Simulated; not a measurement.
# Gd4Rh4B4, r2SCAN: a self-consistent calculation at fixed positions

Program: an electronic-structure code (development build), plane waves with its own PAW datasets. The cell is a known structure type with other elements put in, at an estimated volume. It was generated, and needn't be a real material.

## Input

Lengths are in Å, energies in eV and positions fractional. Keys for the starting density, mixing and convergence are left out.

```yaml
crystal:
  lattice:
    - [0.0, 5.197812, 3.472779]
    - [0.0, -5.197812, 3.472779]
    - [5.94279, 0.0, -3.472779]
  atoms:
    - { symbol: Gd, position: [0.5, 0.5, 0.0] }
    - { symbol: Gd, position: [0.0, 0.5, 0.5] }
    - { symbol: Gd, position: [0.0, 0.5, 0.0] }
    - { symbol: Gd, position: [0.0, 0.0, 0.5] }
    - { symbol: Rh, position: [0.50734, 0.25734, 0.51468] }
    - { symbol: Rh, position: [0.24266, 0.99266, 0.98532] }
    - { symbol: Rh, position: [0.49266, 0.74266, 0.48532] }
    - { symbol: Rh, position: [0.75734, 0.00734, 0.01468] }
    - { symbol: B, position: [0.198, 0.302, 0.25] }
    - { symbol: B, position: [0.552, 0.948, 0.25] }
    - { symbol: B, position: [0.802, 0.698, 0.75] }
    - { symbol: B, position: [0.448, 0.052, 0.75] }
kpoints:
  mp_grid: { grid: [4, 4, 3], shift: [0.0, 0.0, 0.0] }
magnetization:
  spin_polarized: false
scf:
  occupations: { method: fermi_dirac }
  lower_state_search: standard
hamiltonian:
  pseudopotentials: { kind: paw }
  xc: r2scan
basis:
  ecutwfc: 500
```

## Result

- Free energy: -63642.6146 eV per cell, -5303.5512 eV per atom (its zero depends on the PAW datasets)
- Valence electrons: 152
- Spin: not polarised

Electrons near each atom are the smooth valence density's integral over a sphere (radii in Å: Gd 1.40, Rh 1.40, B 1.15). The spheres may overlap, only waves up to 11 Å⁻¹ are summed, and the values aren't ionic charges.

| Atom | Electrons |
|---|---|
| Gd 1 | 15.96 |
| Gd 2 | 15.96 |
| Gd 3 | 15.96 |
| Gd 4 | 15.96 |
| Rh 5 | 16.19 |
| Rh 6 | 16.19 |
| Rh 7 | 16.19 |
| Rh 8 | 16.19 |
| B 9 | 2.54 |
| B 10 | 2.54 |
| B 11 | 2.54 |
| B 12 | 2.54 |

Long-wave Fourier components of the smooth valence density, as its integral over the cell times exp(-iG·r), in electrons:

| h k l | d, Å | Re | Im |
|---|---|---|---|
| 0 1 0 | 5.194 | 1.27 | 0.00 |
| 0 1 -1 | 5.194 | 1.27 | 0.00 |
| 1 0 0 | 5.194 | -1.27 | 0.00 |
| 1 0 -1 | 5.194 | 1.27 | 0.00 |
| 1 -1 1 | 3.912 | 9.54 | 0.00 |
| 1 -1 -1 | 3.912 | -9.54 | 0.00 |
| 0 1 1 | 3.267 | 1.46 | 0.00 |
| 0 1 -2 | 3.267 | 1.46 | 0.00 |
| 1 0 1 | 3.267 | 1.46 | 0.00 |
| 1 0 -2 | 3.267 | -1.46 | 0.00 |
| 1 -2 0 | 3.000 | 37.9 | 0.00 |
| 1 -2 1 | 3.000 | -37.9 | 0.00 |
| 2 -1 0 | 3.000 | -37.9 | 0.00 |
| 2 -1 -1 | 3.000 | -37.9 | 0.00 |

This state isn't known to be the ground state.
